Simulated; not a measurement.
# Ti5F2P4, a composed functional: a self-consistent calculation at fixed positions

Program: an electronic-structure code (development build), plane waves with its own PAW datasets. The cell is a stack of two films. It was generated, and needn't be a real material.

## Input

Lengths are in Å, energies in eV and positions fractional. Keys for the starting density, mixing and convergence are left out.

```yaml
crystal:
  lattice:
    - [3.671373, 0.013585, 0.02851]
    - [1.847451, 3.156593, 0.010708]
    - [0.11966, -0.017189, 15.505941]
  atoms:
    - { symbol: Ti, position: [0.998539, 0.810042, 0.112041] }
    - { symbol: F, position: [0.34593, 0.215547, 0.155945] }
    - { symbol: F, position: [0.684449, 0.562616, 0.052123] }
    - { symbol: Ti, position: [0.741007, 0.041833, 0.64059] }
    - { symbol: Ti, position: [0.376076, 0.756374, 0.252221] }
    - { symbol: Ti, position: [0.695468, 0.066387, 0.818294] }
    - { symbol: Ti, position: [0.334222, 0.759398, 0.438205] }
    - { symbol: P, position: [0.997247, 0.448608, 0.541597] }
    - { symbol: P, position: [0.084991, 0.360283, 0.929524] }
    - { symbol: P, position: [0.402191, 0.698036, 0.724107] }
    - { symbol: P, position: [0.702423, 0.098625, 0.352931] }
kpoints:
  mp_grid: { grid: [6, 6, 2], shift: [0.0, 0.5, 0.5] }
magnetization:
  spin_polarized: false
scf:
  occupations: { method: fermi_dirac }
  lower_state_search: "off"
hamiltonian:
  pseudopotentials: { kind: paw }
  xc: { exchange: b88, correlation: lda }
basis:
  ecutwfc: 420
```

## Result

- Free energy: -17382.5732 eV per cell, -1580.2339 eV per atom (its zero depends on the PAW datasets)
- Energy extrapolated to zero smearing: -17382.4233 eV per cell
- Valence electrons: 94
- k-points at the start of the run: 36
- Spin: not polarised

Electrons near each atom are the smooth valence density's integral over a sphere (radii in Å: Ti 1.40, F 0.96, P 1.39). The spheres may overlap, only waves up to 11 Å⁻¹ are summed, and the values aren't ionic charges.

| Atom | Electrons |
|---|---|
| Ti 1 | 10.99 |
| F 2 | 6.79 |
| F 3 | 6.74 |
| Ti 4 | 11.07 |
| Ti 5 | 10.93 |
| Ti 6 | 10.85 |
| Ti 7 | 10.96 |
| P 8 | 4.70 |
| P 9 | 4.28 |
| P 10 | 4.89 |
| P 11 | 4.83 |

Long-wave Fourier components of the smooth valence density, as its integral over the cell times exp(-iG·r), in electrons:

| h k l | d, Å | Re | Im |
|---|---|---|---|
| 0 0 1 | 15.505 | 1.79 | -7.75 |
| 0 0 2 | 7.752 | -6.67 | -11.5 |
| 0 0 3 | 5.168 | -8.54 | -10.6 |
| 0 0 4 | 3.876 | -10.6 | -0.81 |
| 1 1 0 | 3.182 | 9.93 | 8.29 |
| 1 0 0 | 3.162 | -8.48 | 3.27 |
| 0 1 0 | 3.150 | 11.7 | 12.7 |
| 1 1 1 | 3.125 | -19.9 | -0.80 |
| 1 1 -1 | 3.110 | 4.21 | 6.30 |
| 1 0 1 | 3.107 | -14.1 | 7.23 |
| 0 0 5 | 3.101 | 1.38 | -16.0 |
| 1 0 -1 | 3.089 | 23.7 | 2.06 |
| 0 1 -1 | 3.088 | -17.9 | -10.3 |
| 0 1 1 | 3.085 | 9.11 | 4.24 |

This state isn't known to be the ground state.
